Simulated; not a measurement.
# H2O2MgC2Bi, r2SCAN: a self-consistent calculation at fixed positions

Program: an electronic-structure code (development build), plane waves with its own PAW datasets. The cell is a crystal's, with a point defect. It was generated, and needn't be a real material.

## Input

Lengths are in Å, energies in eV and positions fractional. Keys for the starting density, mixing and convergence are left out.

```yaml
crystal:
  lattice:
    - [3.107192, 0.007366, -0.019221]
    - [-1.547217, 2.714883, -0.006445]
    - [-0.204313, -0.19706, 33.959183]
  atoms:
    - { symbol: H, position: [0.640397, 0.309411, 0.385959] }
    - { symbol: O, position: [0.673841, 0.322225, 0.418167] }
    - { symbol: Mg, position: [0.018722, 0.012848, 0.460585] }
    - { symbol: O, position: [0.353062, 0.715672, 0.501328] }
    - { symbol: H, position: [0.303067, 0.657594, 0.5297] }
    - { symbol: C, position: [0.335198, 0.691699, 0.6169] }
    - { symbol: C, position: [0.678019, 0.342363, 0.617451] }
    - { symbol: Bi, position: [0.79198, 0.453212, 0.010869] }
kpoints:
  mp_grid: { grid: [7, 7, 1], shift: [0.0, 0.0, 0.5] }
magnetization:
  spin_polarized: false
scf:
  occupations: { method: fermi_dirac }
  lower_state_search: "off"
hamiltonian:
  pseudopotentials: { kind: paw }
  xc: r2scan
basis:
  ecutwfc: 500
```

## Result

- Free energy: -16005.7125 eV per cell, -2000.7141 eV per atom (its zero depends on the PAW datasets)
- Energy extrapolated to zero smearing: -16005.6956 eV per cell
- Valence electrons: 47
- k-points at the start of the run: 25
- Spin: not polarised

Electrons near each atom are the smooth valence density's integral over a sphere (radii in Å: H 0.66, O 0.95, Mg 1.40, C 1.06, Bi 1.40). The spheres may overlap, only waves up to 11 Å⁻¹ are summed, and the values aren't ionic charges.

| Atom | Electrons |
|---|---|
| H 1 | 0.77 |
| O 2 | 5.71 |
| Mg 3 | 8.93 |
| O 4 | 5.83 |
| H 5 | 1.00 |
| C 6 | 3.39 |
| C 7 | 3.39 |
| Bi 8 | 12.85 |

Long-wave Fourier components of the smooth valence density, as its integral over the cell times exp(-iG·r), in electrons:

| h k l | d, Å | Re | Im |
|---|---|---|---|
| 0 0 1 | 33.956 | -13.6 | -1.47 |
| 0 0 2 | 16.978 | 34.0 | 0.51 |
| 0 0 3 | 11.319 | 4.94 | -9.38 |
| 0 0 4 | 8.489 | 13.9 | 7.39 |
| 0 0 5 | 6.791 | 14.6 | -18.3 |
| 0 0 6 | 5.659 | 9.96 | 8.68 |
| 0 0 7 | 4.851 | 7.80 | -14.7 |
| 0 0 8 | 4.244 | 14.1 | -1.93 |
| 0 0 9 | 3.773 | 2.20 | -3.67 |
| 0 0 10 | 3.396 | 10.8 | -10.4 |
| 0 0 11 | 3.087 | 5.03 | -1.03 |
| 0 0 12 | 2.830 | 3.38 | -7.36 |
| 0 1 0 | 2.718 | -4.86 | -2.05 |
| 0 1 -1 | 2.712 | -6.46 | -1.12 |

This state isn't known to be the ground state.
